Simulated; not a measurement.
# Ag2Cd4Ga2S8, PBEsol: a self-consistent calculation at fixed positions

Program: an electronic-structure code (development build), plane waves with its own PAW datasets. The cell is a slab in vacuum. It was generated, and needn't be a real material.

## Input

Lengths are in Å, energies in eV and positions fractional. Keys for the starting density, mixing and convergence are left out.

```yaml
crystal:
  lattice:
    - [8.215791, 0.0, 0.0]
    - [0.078802, -6.608961, 0.0]
    - [0.0, 0.0, 21.91891751]
  atoms:
    - { symbol: Ag, position: [0.009131, 0.4904, 0.60926695] }
    - { symbol: Ag, position: [0.499089, 0.009234, 0.39333475] }
    - { symbol: Cd, position: [0.251915, 0.483999, 0.44756121] }
    - { symbol: Cd, position: [0.244202, 0.004579, 0.56098195] }
    - { symbol: Cd, position: [0.746934, 0.5058, 0.44386287] }
    - { symbol: Cd, position: [0.759541, 0.004446, 0.55587744] }
    - { symbol: Ga, position: [0.50502, 0.503361, 0.60167652] }
    - { symbol: Ga, position: [0.009757, 0.017964, 0.39921028] }
    - { symbol: S, position: [0.254962, 0.361601, 0.55810127] }
    - { symbol: S, position: [0.238246, 0.881333, 0.44821404] }
    - { symbol: S, position: [0.73699, 0.383467, 0.55216865] }
    - { symbol: S, position: [0.766485, 0.903772, 0.44758211] }
    - { symbol: S, position: [0.000892, 0.350682, 0.40097021] }
    - { symbol: S, position: [0.491217, 0.838286, 0.60533063] }
    - { symbol: S, position: [0.506488, 0.404041, 0.38779287] }
    - { symbol: S, position: [0.994349, 0.875607, 0.61220713] }
kpoints:
  mp_grid: { grid: [3, 3, 1], shift: [0.5, 0.0, 0.0] }
magnetization:
  spin_polarized: false
scf:
  occupations: { method: cold, width: 0.1355 }
  lower_state_search: "off"
hamiltonian:
  pseudopotentials: { kind: paw }
  xc: pbesol
efield:
  axis: 3
  dipole_correction: true
basis:
  ecutwfc: 420
```

## Result

- Free energy: -62349.9248 eV per cell, -3896.8703 eV per atom (its zero depends on the PAW datasets)
- Energy extrapolated to zero smearing: -62349.9248 eV per cell
- Valence electrons: 192
- k-points at the start of the run: 5
- Spin: not polarised

Electrons near each atom are the smooth valence density's integral over a sphere (radii in Å: Ag 1.40, Cd 1.40, Ga 1.40, S 1.32). The spheres may overlap, only waves up to 11 Å⁻¹ are summed, and the values aren't ionic charges.

| Atom | Electrons |
|---|---|
| Ag 1 | 17.97 |
| Ag 2 | 17.92 |
| Cd 3 | 18.76 |
| Cd 4 | 18.85 |
| Cd 5 | 18.80 |
| Cd 6 | 18.79 |
| Ga 7 | 11.98 |
| Ga 8 | 12.03 |
| S 9 | 5.37 |
| S 10 | 5.27 |
| S 11 | 5.32 |
| S 12 | 5.30 |
| S 13 | 5.37 |
| S 14 | 5.30 |
| S 15 | 5.26 |
| S 16 | 5.28 |

Long-wave Fourier components of the smooth valence density, as the integral over the cell of the density times exp(-iG·r), in electrons:

| h k l | d, Å | Re | Im |
|---|---|---|---|
| 0 0 1 | 21.919 | -165 | 1.66 |
| 0 0 2 | 10.960 | 96.3 | -2.12 |
| 1 0 0 | 8.215 | 1.51 | -1.44 |
| 1 0 1 | 7.693 | -0.12 | 10.1 |
| 1 0 -1 | 7.693 | -2.68 | -8.07 |
| 0 0 3 | 7.306 | -14.3 | 0.98 |
| 0 1 0 | 6.609 | -0.01 | -5.24 |
| 1 0 2 | 6.573 | -0.87 | -12.5 |
| 1 0 -2 | 6.573 | 3.05 | 12.7 |
| 0 1 1 | 6.328 | -5.83 | -1.80 |
| 0 1 -1 | 6.328 | 5.80 | 11.1 |
| 0 1 2 | 5.660 | 7.26 | 1.69 |
| 0 1 -2 | 5.660 | -7.38 | -7.79 |
| 0 0 4 | 5.480 | -50.9 | 1.21 |

This state isn't known to be the ground state.
